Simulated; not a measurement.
# Ti2K2Cl6, PBE: a self-consistent calculation at fixed positions

Program: an electronic-structure code (development build), plane waves with its own PAW datasets. The cell is a known structure type with other elements put in, at an estimated volume. It was generated, and needn't be a real material.

## Input

Lengths are in Å, energies in eV and positions fractional. Keys for the starting density, mixing and convergence are left out.

```yaml
crystal:
  lattice:
    - [4.91341314, 4.91341314, 0.0]
    - [4.91341314, -4.91341314, 0.0]
    - [0.0, 0.0, 4.91341314]
  atoms:
    - { symbol: Ti, position: [0.0, 0.0, 0.0] }
    - { symbol: Ti, position: [0.5, 0.5, 0.0] }
    - { symbol: K, position: [0.0, 0.5, 0.5] }
    - { symbol: K, position: [0.5, 0.0, 0.5] }
    - { symbol: Cl, position: [0.25, 0.25, 0.0] }
    - { symbol: Cl, position: [0.75, 0.75, 0.0] }
    - { symbol: Cl, position: [0.25, 0.75, 0.0] }
    - { symbol: Cl, position: [0.75, 0.25, 0.0] }
    - { symbol: Cl, position: [0.0, 0.0, 0.5] }
    - { symbol: Cl, position: [0.5, 0.5, 0.5] }
kpoints:
  mp_grid: { grid: [3, 3, 4], shift: [0.0, 0.0, 0.0] }
magnetization:
  spin_polarized: false
scf:
  occupations: { method: fermi_dirac, width: 0.0914 }
hamiltonian:
  pseudopotentials: { kind: paw }
  xc: pbe
basis:
  ecutwfc: 420
```

## Result

- Free energy: -14567.1562 eV per cell, -1456.7156 eV per atom (its zero depends on the PAW datasets)
- Energy extrapolated to zero smearing: -14567.0336 eV per cell
- Valence electrons: 84
- k-points at the start of the run: 9
- Spin: not polarised

Electrons near each atom are the smooth valence density's integral over a sphere (radii in Å: Ti 1.40, K 1.40, Cl 1.28). The spheres may overlap, only waves up to 11 Å⁻¹ are summed, and the values aren't ionic charges.

| Atom | Electrons |
|---|---|
| Ti 1 | 10.95 |
| Ti 2 | 10.95 |
| K 3 | 7.79 |
| K 4 | 7.79 |
| Cl 5 | 6.30 |
| Cl 6 | 6.30 |
| Cl 7 | 6.30 |
| Cl 8 | 6.30 |
| Cl 9 | 6.30 |
| Cl 10 | 6.30 |

Long-wave Fourier components of the smooth valence density, as its integral over the cell times exp(-iG·r), in electrons:

| h k l | d, Å | Re | Im |
|---|---|---|---|
| 0 0 1 | 4.913 | 16.4 | 0.00 |
| 1 1 0 | 4.913 | 16.4 | 0.00 |
| 1 -1 0 | 4.913 | 16.4 | 0.00 |
| 0 2 0 | 3.474 | 19.0 | 0.00 |
| 1 1 1 | 3.474 | 19.0 | 0.00 |
| 1 1 -1 | 3.474 | 19.0 | 0.00 |
| 1 -1 1 | 3.474 | 19.0 | 0.00 |
| 1 -1 -1 | 3.474 | 19.0 | 0.00 |
| 2 0 0 | 3.474 | 19.0 | 0.00 |
| 0 2 1 | 2.837 | -15.0 | 0.00 |
| 0 2 -1 | 2.837 | -15.0 | 0.00 |
| 2 0 1 | 2.837 | -15.0 | 0.00 |
| 2 0 -1 | 2.837 | -15.0 | 0.00 |
| 0 0 2 | 2.457 | 35.2 | 0.00 |

This state isn't known to be the ground state.
